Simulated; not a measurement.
# As4Th2, PBE: a self-consistent calculation at fixed positions

Program: an electronic-structure code (development build), plane waves with its own PAW datasets. The cell matches entry 9008345 of the Crystallography Open Database, at 0.992 times its volume per atom.

## Input

Lengths are in Å, energies in eV and positions fractional. Keys for the starting density, mixing and convergence are left out.

```yaml
crystal:
  lattice:
    - [4.074503, 0.0, 0.0]
    - [0.0, 4.074503, 0.0]
    - [0.0, 0.0, 8.550873]
  atoms:
    - { symbol: As, position: [0.0, 0.0, 0.0] }
    - { symbol: As, position: [0.5, 0.5, 0.0] }
    - { symbol: As, position: [0.5, 0.0, 0.64] }
    - { symbol: As, position: [0.0, 0.5, 0.36] }
    - { symbol: Th, position: [0.5, 0.0, 0.28] }
    - { symbol: Th, position: [0.0, 0.5, 0.72] }
kpoints:
  mp_grid: { grid: [5, 5, 2], shift: [0.0, 0.0, 0.0] }
magnetization:
  spin_polarized: false
scf:
  occupations: { method: fermi_dirac }
  lower_state_search: "off"
hamiltonian:
  pseudopotentials: { kind: paw }
  xc: pbe
basis:
  ecutwfc: 420
```

## Result

- Free energy: -45898.1830 eV per cell, -7649.6972 eV per atom (its zero depends on the PAW datasets)
- Energy extrapolated to zero smearing: -45898.1371 eV per cell
- Valence electrons: 84
- k-points at the start of the run: 12
- Spin: not polarised

Electrons near each atom are the smooth valence density's integral over a sphere (radii in Å: As 1.40, Th 1.40). The spheres may overlap, only waves up to 11 Å⁻¹ are summed, and the values aren't ionic charges.

| Atom | Electrons |
|---|---|
| As 1 | 13.98 |
| As 2 | 13.98 |
| As 3 | 14.26 |
| As 4 | 14.26 |
| Th 5 | 8.57 |
| Th 6 | 8.57 |

Long-wave Fourier components of the smooth valence density, as its integral over the cell times exp(-iG·r), in electrons:

| h k l | d, Å | Re | Im |
|---|---|---|---|
| 0 0 1 | 8.551 | 6.35 | 0.00 |
| 0 0 2 | 4.275 | 7.28 | 0.00 |
| 0 1 1 | 3.678 | 0.00 | 6.94 |
| 0 1 -1 | 3.678 | 0.00 | -6.94 |
| 1 0 1 | 3.678 | 0.00 | -6.94 |
| 1 0 -1 | 3.678 | 0.00 | 6.94 |
| 0 1 2 | 2.950 | 0.00 | -17.0 |
| 0 1 -2 | 2.950 | 0.00 | 17.0 |
| 1 0 2 | 2.950 | 0.00 | 17.0 |
| 1 0 -2 | 2.950 | 0.00 | -17.0 |
| 1 1 0 | 2.881 | -7.00 | 0.00 |
| 1 -1 0 | 2.881 | -7.00 | 0.00 |
| 0 0 3 | 2.850 | 39.9 | 0.00 |
| 1 1 1 | 2.730 | 32.0 | 0.00 |

This state isn't known to be the ground state.
